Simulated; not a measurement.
# In6Pt4, PBE: a self-consistent calculation at fixed positions

Program: an electronic-structure code (development build), plane waves with its own PAW datasets. The cell is a known structure type with other elements put in, then strained and with its atoms displaced. It was generated, and needn't be a real material.

## Input

Lengths are in Å, energies in eV and positions fractional. Keys for the starting density, mixing and convergence are left out.

```yaml
crystal:
  lattice:
    - [2.114333, 3.729105, 0.090114]
    - [-2.236691, 3.799749, -0.005097]
    - [0.284711, 0.146778, 13.013992]
  atoms:
    - { symbol: In, position: [0.999465, 0.971697, 0.253782] }
    - { symbol: In, position: [0.018846, 0.009579, 0.751834] }
    - { symbol: Pt, position: [0.304016, 0.337468, 0.147814] }
    - { symbol: Pt, position: [0.672031, 0.664869, 0.640862] }
    - { symbol: Pt, position: [0.326577, 0.368438, 0.362776] }
    - { symbol: Pt, position: [0.705099, 0.644737, 0.85732] }
    - { symbol: In, position: [0.32603, 0.32207, 0.930934] }
    - { symbol: In, position: [0.67277, 0.657931, 0.422827] }
    - { symbol: In, position: [0.287196, 0.352346, 0.576705] }
    - { symbol: In, position: [0.628686, 0.671167, 0.05638] }
kpoints:
  mp_grid: { grid: [5, 5, 2], shift: [0.5, 0.0, 0.0] }
magnetization:
  spin_polarized: false
scf:
  occupations: { method: gaussian, width: 0.0617 }
  lower_state_search: "off"
hamiltonian:
  pseudopotentials: { kind: paw }
  xc: pbe
basis:
  ecutwfc: 420
```

## Result

- Free energy: -83682.2795 eV per cell, -8368.2279 eV per atom (its zero depends on the PAW datasets)
- Energy extrapolated to zero smearing: -83682.2761 eV per cell
- Valence electrons: 150
- k-points at the start of the run: 26
- Spin: not polarised

Electrons near each atom are the smooth valence density's integral over a sphere (radii in Å: In 1.40, Pt 1.40). The spheres may overlap, only waves up to 11 Å⁻¹ are summed, and the values aren't ionic charges.

| Atom | Electrons |
|---|---|
| In 1 | 11.47 |
| In 2 | 11.47 |
| Pt 3 | 17.01 |
| Pt 4 | 17.15 |
| Pt 5 | 17.17 |
| Pt 6 | 17.15 |
| In 7 | 11.63 |
| In 8 | 11.66 |
| In 9 | 11.68 |
| In 10 | 11.59 |

Long-wave Fourier components of the smooth valence density, as its integral over the cell times exp(-iG·r), in electrons:

| h k l | d, Å | Re | Im |
|---|---|---|---|
| 0 0 1 | 13.002 | -0.29 | 0.80 |
| 0 0 2 | 6.501 | -7.55 | 2.48 |
| 0 0 3 | 4.334 | 3.84 | 1.27 |
| 0 1 0 | 3.819 | -31.2 | 2.02 |
| 1 1 0 | 3.762 | -27.5 | -1.54 |
| 1 0 0 | 3.710 | -18.5 | -3.06 |
| 0 1 -1 | 3.691 | 19.7 | -1.84 |
| 0 1 1 | 3.638 | -15.0 | -0.81 |
| 1 1 1 | 3.637 | 22.8 | -5.26 |
| 1 0 1 | 3.615 | -23.3 | 2.02 |
| 1 1 -1 | 3.591 | -24.9 | 1.02 |
| 1 0 -1 | 3.522 | 20.6 | -1.51 |
| 0 1 -2 | 3.332 | -20.1 | 2.51 |
| 1 0 2 | 3.293 | -26.6 | 0.90 |

This state isn't known to be the ground state.
